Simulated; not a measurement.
# Sn2Zr6, revPBE: a self-consistent calculation at fixed positions

Program: an electronic-structure code (development build), plane waves with its own PAW datasets. The cell is a known structure type with other elements put in, at an estimated volume, with no exact symmetry. It was generated, and needn't be a real material.

## Input

Lengths are in Å, energies in eV and positions fractional. Keys for the starting density, mixing and convergence are left out.

```yaml
crystal:
  lattice:
    - [5.84171269, -0.03327748, -0.08045442]
    - [-0.03327748, 5.66081477, 0.02928145]
    - [-0.08045442, 0.02928145, 5.75047046]
  atoms:
    - { symbol: Sn, position: [0.051664, 0.997358, 0.086099] }
    - { symbol: Sn, position: [0.46973, 0.496111, 0.486584] }
    - { symbol: Zr, position: [0.253417, 0.004596, 0.467755] }
    - { symbol: Zr, position: [0.548671, 0.780233, 0.018039] }
    - { symbol: Zr, position: [0.758128, 0.015261, 0.475261] }
    - { symbol: Zr, position: [0.446569, 0.270748, 0.980622] }
    - { symbol: Zr, position: [0.047091, 0.485079, 0.690823] }
    - { symbol: Zr, position: [0.974603, 0.445901, 0.213814] }
kpoints:
  mp_grid: { grid: [3, 3, 3], shift: [0.0, 0.0, 0.0] }
magnetization:
  spin_polarized: false
scf:
  occupations: { method: fermi_dirac }
  lower_state_search: "off"
hamiltonian:
  pseudopotentials: { kind: paw }
  xc: revpbe
basis:
  ecutwfc: 420
```

## Result

- Free energy: -37192.4556 eV per cell, -4649.0569 eV per atom (its zero depends on the PAW datasets)
- Energy extrapolated to zero smearing: -37192.2960 eV per cell
- Valence electrons: 100
- k-points at the start of the run: 14
- Spin: not polarised

Electrons near each atom are the smooth valence density's integral over a sphere (radii in Å: Sn 1.40, Zr 1.40). The spheres may overlap, only waves up to 11 Å⁻¹ are summed, and the values aren't ionic charges.

| Atom | Electrons |
|---|---|
| Sn 1 | 12.63 |
| Sn 2 | 12.40 |
| Zr 3 | 10.25 |
| Zr 4 | 10.01 |
| Zr 5 | 10.06 |
| Zr 6 | 10.10 |
| Zr 7 | 10.07 |
| Zr 8 | 10.14 |

Long-wave Fourier components of the smooth valence density, as its integral over the cell times exp(-iG·r), in electrons:

| h k l | d, Å | Re | Im |
|---|---|---|---|
| 1 0 0 | 5.840 | 0.35 | -7.69 |
| 0 0 1 | 5.749 | -2.82 | -11.0 |
| 0 1 0 | 5.660 | 1.16 | -5.58 |
| 1 0 -1 | 4.155 | 0.12 | 4.87 |
| 1 -1 0 | 4.088 | 8.68 | 3.52 |
| 0 1 1 | 4.054 | 4.74 | -6.67 |
| 1 1 0 | 4.042 | 0.21 | -2.45 |
| 1 0 1 | 4.041 | 3.78 | -4.78 |
| 0 1 -1 | 4.013 | 5.01 | 8.55 |
| 1 -1 -1 | 3.374 | 4.64 | 0.01 |
| 1 1 -1 | 3.325 | 1.92 | 0.65 |
| 1 -1 1 | 3.290 | 1.67 | -8.09 |
| 1 1 1 | 3.288 | -12.7 | -9.97 |
| 2 0 0 | 2.920 | 21.8 | -2.18 |

This state isn't known to be the ground state.
